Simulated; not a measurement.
# Bi2Ag2Cs4, r2SCAN: a self-consistent calculation at fixed positions

Program: an electronic-structure code (development build), plane waves with its own PAW datasets. The cell is a known structure type with other elements put in, at an estimated volume, with no exact symmetry. It was generated, and needn't be a real material.

## Input

Lengths are in Å, energies in eV and positions fractional. Keys for the starting density, mixing and convergence are left out.

```yaml
crystal:
  lattice:
    - [5.81552672, 4.73000434, 0.07931989]
    - [5.66638749, -4.54206826, 0.05829259]
    - [-0.08248944, -0.01588324, -6.61614824]
  atoms:
    - { symbol: Bi, position: [0.243286, 0.752564, 0.738664] }
    - { symbol: Bi, position: [0.766367, 0.218151, 0.252841] }
    - { symbol: Ag, position: [0.502921, 0.484157, 0.983999] }
    - { symbol: Ag, position: [0.510384, 0.491451, 0.511893] }
    - { symbol: Cs, position: [0.693004, 0.977869, 0.747048] }
    - { symbol: Cs, position: [0.312582, 0.00219, 0.240202] }
    - { symbol: Cs, position: [0.980159, 0.668465, 0.257365] }
    - { symbol: Cs, position: [0.009819, 0.33141, 0.765385] }
kpoints:
  mp_grid: { grid: [3, 3, 3], shift: [0.5, 0.0, 0.0] }
magnetization:
  spin_polarized: false
scf:
  occupations: { method: fermi_dirac }
  lower_state_search: "off"
hamiltonian:
  pseudopotentials: { kind: paw }
  xc: r2scan
basis:
  ecutwfc: 500
```

## Result

- Free energy: -62776.7361 eV per cell, -7847.0920 eV per atom (its zero depends on the PAW datasets)
- Energy extrapolated to zero smearing: -62776.7355 eV per cell
- Valence electrons: 104
- k-points at the start of the run: 14
- Spin: not polarised

Electrons near each atom are the smooth valence density's integral over a sphere (radii in Å: Bi 1.40, Ag 1.40, Cs 1.40). The spheres may overlap, only waves up to 11 Å⁻¹ are summed, and the values aren't ionic charges.

| Atom | Electrons |
|---|---|
| Bi 1 | 12.92 |
| Bi 2 | 12.91 |
| Ag 3 | 17.93 |
| Ag 4 | 17.94 |
| Cs 5 | 6.69 |
| Cs 6 | 6.69 |
| Cs 7 | 6.69 |
| Cs 8 | 6.69 |

Long-wave Fourier components of the smooth valence density, as its integral over the cell times exp(-iG·r), in electrons:

| h k l | d, Å | Re | Im |
|---|---|---|---|
| 1 0 0 | 7.327 | -24.3 | 1.97 |
| 0 1 0 | 7.099 | -25.0 | -1.56 |
| 0 0 1 | 6.615 | -0.57 | 2.98 |
| 1 1 0 | 5.737 | 46.0 | 2.23 |
| 1 0 -1 | 4.956 | -13.7 | 2.73 |
| 0 1 -1 | 4.868 | 14.1 | 2.91 |
| 1 0 1 | 4.865 | 13.9 | -3.95 |
| 0 1 1 | 4.811 | -13.7 | -7.02 |
| 1 -1 0 | 4.634 | 1.50 | -0.88 |
| 1 1 -1 | 4.387 | -1.11 | -2.18 |
| 1 1 1 | 4.283 | -1.37 | 2.99 |
| 1 -1 -1 | 3.803 | 13.1 | -2.30 |
| 1 -1 1 | 3.788 | -11.7 | 2.78 |
| 2 0 0 | 3.663 | 11.6 | -0.53 |

This state isn't known to be the ground state.
